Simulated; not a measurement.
# Ag2Sb2Li3Ce, PBE: a self-consistent calculation at fixed positions

Program: an electronic-structure code (development build), plane waves with its own PAW datasets. The cell is a crystal's, with a point defect. It was generated, and needn't be a real material.

## Input

Lengths are in Å, energies in eV and positions fractional. Keys for the starting density, mixing and convergence are left out.

```yaml
crystal:
  lattice:
    - [-3.504657, -0.007211, 3.507217]
    - [3.520144, 0.000597, 3.522703]
    - [0.007808, 7.054118, -0.006614]
  atoms:
    - { symbol: Ag, position: [0.000114, 0.490622, 0.740725] }
    - { symbol: Ag, position: [0.458584, 0.990898, 0.23324] }
    - { symbol: Sb, position: [0.003107, 0.005108, 0.946249] }
    - { symbol: Sb, position: [0.45899, 0.523807, 0.492889] }
    - { symbol: Li, position: [0.05373, 0.503298, 0.274163] }
    - { symbol: Li, position: [0.532184, 0.998815, 0.764083] }
    - { symbol: Li, position: [0.960525, 0.985969, 0.477322] }
    - { symbol: Ce, position: [0.471099, 0.5034, 0.008] }
kpoints:
  mp_grid: { grid: [4, 4, 3], shift: [0.5, 0.0, 0.5] }
magnetization:
  spin_polarized: false
scf:
  occupations: { method: fermi_dirac }
  lower_state_search: "off"
hamiltonian:
  pseudopotentials: { kind: paw }
  xc: pbe
basis:
  ecutwfc: 420
```

## Result

- Free energy: -35341.8618 eV per cell, -4417.7327 eV per atom (its zero depends on the PAW datasets)
- Energy extrapolated to zero smearing: -35341.6976 eV per cell
- Valence electrons: 89
- k-points at the start of the run: 24
- Spin: not polarised

Electrons near each atom are the smooth valence density's integral over a sphere (radii in Å: Ag 1.40, Sb 1.40, Li 1.40, Ce 1.40). The spheres may overlap, only waves up to 11 Å⁻¹ are summed, and the values aren't ionic charges.

| Atom | Electrons |
|---|---|
| Ag 1 | 18.09 |
| Ag 2 | 18.08 |
| Sb 3 | 13.11 |
| Sb 4 | 13.10 |
| Li 5 | 2.73 |
| Li 6 | 2.72 |
| Li 7 | 2.42 |
| Ce 8 | 9.41 |

Long-wave Fourier components of the smooth valence density, as its integral over the cell times exp(-iG·r), in electrons:

| h k l | d, Å | Re | Im |
|---|---|---|---|
| 0 0 1 | 7.054 | 7.18 | 3.05 |
| 0 1 0 | 4.980 | -5.70 | 1.84 |
| 1 0 0 | 4.958 | -4.96 | -8.72 |
| 0 1 1 | 4.069 | 17.3 | -23.4 |
| 0 1 -1 | 4.068 | 13.3 | 19.6 |
| 1 0 -1 | 4.062 | 14.4 | -28.9 |
| 1 0 1 | 4.051 | 4.31 | 30.1 |
| 0 0 2 | 3.527 | -5.98 | 3.54 |
| 1 1 0 | 3.515 | -3.56 | -1.90 |
| 1 -1 0 | 3.512 | -4.70 | 4.67 |
| 1 1 -1 | 3.148 | 4.82 | -3.05 |
| 1 -1 -1 | 3.147 | 5.70 | -4.99 |
| 1 1 1 | 3.144 | -0.45 | -0.35 |
| 1 -1 1 | 3.141 | -0.23 | -1.39 |

This state isn't known to be the ground state.
